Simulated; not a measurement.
# CoYb2In8, PBE: a self-consistent calculation at fixed positions

Program: an electronic-structure code (development build), plane waves with its own PAW datasets. The cell is a known structure type with other elements put in, then strained and with its atoms displaced. It was generated, and needn't be a real material.

## Input

Lengths are in Å, energies in eV and positions fractional. Keys for the starting density, mixing and convergence are left out.

```yaml
crystal:
  lattice:
    - [4.632818, 0.02006, 0.001923]
    - [0.02006, 4.643048, -0.005856]
    - [0.005022, -0.015289, 12.074529]
  atoms:
    - { symbol: Co, position: [0.99481, 0.993569, 0.502228] }
    - { symbol: Yb, position: [0.004741, 0.020987, 0.811196] }
    - { symbol: Yb, position: [0.024832, 0.997279, 0.190301] }
    - { symbol: In, position: [0.497856, 0.960945, 0.994973] }
    - { symbol: In, position: [0.992796, 0.506281, 0.003142] }
    - { symbol: In, position: [0.996786, 0.507385, 0.612624] }
    - { symbol: In, position: [0.51018, 0.017451, 0.624994] }
    - { symbol: In, position: [0.994864, 0.482576, 0.379814] }
    - { symbol: In, position: [0.47183, 0.022155, 0.381752] }
    - { symbol: In, position: [0.504471, 0.495986, 0.796198] }
    - { symbol: In, position: [0.46832, 0.488211, 0.205375] }
kpoints:
  mp_grid: { grid: [4, 4, 2], shift: [0.0, 0.0, 0.5] }
magnetization:
  spin_polarized: false
scf:
  occupations: { method: fermi_dirac }
  lower_state_search: "off"
hamiltonian:
  pseudopotentials: { kind: paw }
  xc: pbe
basis:
  ecutwfc: 420
```

## Result

- Free energy: -77501.5199 eV per cell, -7045.5927 eV per atom (its zero depends on the PAW datasets)
- Energy extrapolated to zero smearing: -77501.4043 eV per cell
- Valence electrons: 169
- k-points at the start of the run: 16
- Spin: not polarised

Electrons near each atom are the smooth valence density's integral over a sphere (radii in Å: Co 1.39, Yb 1.40, In 1.40). The spheres may overlap, only waves up to 11 Å⁻¹ are summed, and the values aren't ionic charges.

| Atom | Electrons |
|---|---|
| Co 1 | 16.60 |
| Yb 2 | 22.07 |
| Yb 3 | 22.08 |
| In 4 | 11.45 |
| In 5 | 11.45 |
| In 6 | 11.53 |
| In 7 | 11.51 |
| In 8 | 11.54 |
| In 9 | 11.52 |
| In 10 | 11.49 |
| In 11 | 11.50 |

Long-wave Fourier components of the smooth valence density, as its integral over the cell times exp(-iG·r), in electrons:

| h k l | d, Å | Re | Im |
|---|---|---|---|
| 0 0 1 | 12.075 | -3.99 | 0.21 |
| 0 0 2 | 6.037 | -8.52 | 0.37 |
| 0 1 0 | 4.643 | 34.2 | -2.98 |
| 1 0 0 | 4.633 | 34.9 | -5.22 |
| 0 1 -1 | 4.337 | -6.53 | 2.09 |
| 0 1 1 | 4.330 | -4.56 | 4.30 |
| 1 0 1 | 4.327 | -12.2 | -2.55 |
| 1 0 -1 | 4.324 | -0.38 | -0.49 |
| 0 0 3 | 4.025 | -21.1 | 1.63 |
| 0 1 -2 | 3.685 | -2.20 | 4.84 |
| 1 0 2 | 3.677 | 2.91 | 3.51 |
| 0 1 2 | 3.676 | 4.16 | 5.57 |
| 1 0 -2 | 3.674 | 4.10 | 5.31 |
| 1 1 0 | 3.294 | 14.8 | -4.04 |

This state isn't known to be the ground state.
